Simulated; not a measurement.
# Ag2CdMgY2Na2S4, r2SCAN: a self-consistent calculation at fixed positions

Program: an electronic-structure code (development build), plane waves with its own PAW datasets. The cell is a stack of two films. It was generated, and needn't be a real material.

## Input

Lengths are in Å, energies in eV and positions fractional. Keys for the starting density, mixing and convergence are left out.

```yaml
crystal:
  lattice:
    - [4.313824, -0.034063, -0.043395]
    - [-2.127412, -3.769138, -0.020486]
    - [-0.162104, 0.181956, 16.038446]
  atoms:
    - { symbol: Ag, position: [0.195013, 0.791313, 0.029499] }
    - { symbol: Ag, position: [0.501617, 0.388847, 0.159332] }
    - { symbol: Cd, position: [0.148948, 0.684116, 0.250677] }
    - { symbol: Mg, position: [0.818403, 0.041947, 0.095022] }
    - { symbol: "Y", position: [0.816596, 0.128089, 0.403519] }
    - { symbol: "Y", position: [0.153415, 0.804823, 0.735007] }
    - { symbol: Na, position: [0.450624, 0.416244, 0.577233] }
    - { symbol: Na, position: [0.701814, 0.095089, 0.907094] }
    - { symbol: S, position: [0.194474, 0.82011, 0.499006] }
    - { symbol: S, position: [0.40775, 0.333144, 0.830274] }
    - { symbol: S, position: [0.379872, 0.350908, 0.335284] }
    - { symbol: S, position: [0.843114, 0.091276, 0.674882] }
kpoints:
  mp_grid: { grid: [5, 5, 2], shift: [0.0, 0.0, 0.5] }
magnetization:
  spin_polarized: false
scf:
  occupations: { method: fermi_dirac }
  lower_state_search: "off"
hamiltonian:
  pseudopotentials: { kind: paw }
  xc: r2scan
basis:
  ecutwfc: 500
```

## Result

- Free energy: -39733.3005 eV per cell, -3311.1084 eV per atom (its zero depends on the PAW datasets)
- Energy extrapolated to zero smearing: -39733.2450 eV per cell
- Valence electrons: 132
- k-points at the start of the run: 25
- Spin: not polarised

Electrons near each atom are the smooth valence density's integral over a sphere (radii in Å: Ag 1.40, Cd 1.40, Mg 1.40, Y 1.40, Na 1.40, S 1.32). The spheres may overlap, only waves up to 11 Å⁻¹ are summed, and the values aren't ionic charges.

| Atom | Electrons |
|---|---|
| Ag 1 | 18.08 |
| Ag 2 | 18.13 |
| Cd 3 | 18.78 |
| Mg 4 | 9.07 |
| Y 5 | 8.85 |
| Y 6 | 8.92 |
| Na 7 | 8.35 |
| Na 8 | 8.46 |
| S 9 | 5.36 |
| S 10 | 5.44 |
| S 11 | 5.55 |
| S 12 | 5.51 |

Long-wave Fourier components of the smooth valence density, as its integral over the cell times exp(-iG·r), in electrons:

| h k l | d, Å | Re | Im |
|---|---|---|---|
| 0 0 1 | 16.033 | 17.7 | -25.6 |
| 0 0 2 | 8.017 | -7.24 | -18.2 |
| 0 0 3 | 5.344 | -2.26 | -3.63 |
| 0 0 4 | 4.008 | 3.63 | -1.89 |
| 0 1 0 | 3.785 | 1.13 | 5.54 |
| 1 0 0 | 3.772 | -2.45 | -18.5 |
| 1 -1 0 | 3.723 | -14.9 | -11.0 |
| 0 1 -1 | 3.702 | 2.73 | -5.99 |
| 1 0 -1 | 3.696 | 7.00 | -1.16 |
| 0 1 1 | 3.666 | 12.7 | 21.0 |
| 1 0 1 | 3.649 | -8.79 | -2.13 |
| 1 -1 -1 | 3.631 | -6.84 | -10.4 |
| 1 -1 1 | 3.621 | -14.9 | -0.72 |
| 0 1 -2 | 3.453 | 12.0 | -11.6 |

This state isn't known to be the ground state.
